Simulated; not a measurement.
# S2YCu, a composed functional: a self-consistent calculation at fixed positions

Program: an electronic-structure code (development build), plane waves with its own PAW datasets. The cell is a known structure type with other elements put in, at an estimated volume. It was generated, and needn't be a real material.

## Input

Lengths are in Å, energies in eV and positions fractional. Keys for the starting density, mixing and convergence are left out.

```yaml
crystal:
  lattice:
    - [1.89037105, 3.2742185, 0.0]
    - [-1.89037105, 3.2742185, 0.0]
    - [-1.89037105, 1.09140212, 6.81010012]
  atoms:
    - { symbol: S, position: [0.26, 0.48, 0.78] }
    - { symbol: "Y", position: [0.86, 0.28, 0.58] }
    - { symbol: S, position: [0.13, 0.74, 0.39] }
    - { symbol: Cu, position: [0.0, 0.0, 0.0], spin: 1.0 }
kpoints:
  mp_grid: { grid: [3, 4, 2], shift: [0, 0, 0] }
magnetization:
  spin_polarized: true
scf:
  occupations: { method: cold, width: 0.104 }
hamiltonian:
  pseudopotentials: { kind: paw }
  xc:
    exchange: pbe
    correlation: pbe
    exx: { coeff: 0.243, omega: 0.118 }
basis:
  ecutwfc: 420
```

## Result

The hybrid ran on the mesh above. Its free energy and density were then corrected to a 6×6×3 mesh, by adding the change that a PBE run showed between the two meshes.

- Free energy: -12284.2226 eV per cell, -3071.0557 eV per atom (its zero depends on the PAW datasets)
- Valence electrons: 42
- Spin: collinear, with every site's spin moment under 0.01 μB

Electrons near each atom are the smooth valence density's integral over a sphere (radii in Å: S 1.32, Y 1.40, Cu 1.40). The spheres may overlap, only waves up to 11 Å⁻¹ are summed, and the values aren't ionic charges.

| Atom | Electrons |
|---|---|
| S 1 | 5.58 |
| Y 2 | 9.23 |
| S 3 | 5.59 |
| Cu 4 | 18.18 |

Long-wave Fourier components of the smooth valence density, as its integral over the cell times exp(-iG·r), in electrons:

| h k l | d, Å | Re | Im |
|---|---|---|---|
| 0 0 1 | 6.810 | 6.83 | 6.14 |
| 0 0 2 | 3.405 | 16.2 | -0.66 |
| 0 1 1 | 3.233 | 20.7 | -0.87 |
| 1 1 0 | 3.233 | 20.7 | 0.87 |
| 1 0 0 | 3.233 | 20.7 | -0.87 |
| 0 1 0 | 3.118 | 10.8 | -2.93 |
| 1 1 1 | 3.118 | 10.8 | 2.93 |
| 1 0 -1 | 3.118 | 10.8 | -2.93 |
| 0 1 2 | 2.756 | 9.48 | -1.89 |
| 1 0 1 | 2.756 | 9.48 | -1.89 |
| 1 1 -1 | 2.756 | 9.48 | 1.89 |
| 0 1 -1 | 2.555 | 10.6 | 4.39 |
| 1 0 -2 | 2.555 | 10.6 | 4.39 |
| 1 1 2 | 2.555 | 10.6 | -4.39 |

This state isn't known to be the ground state.
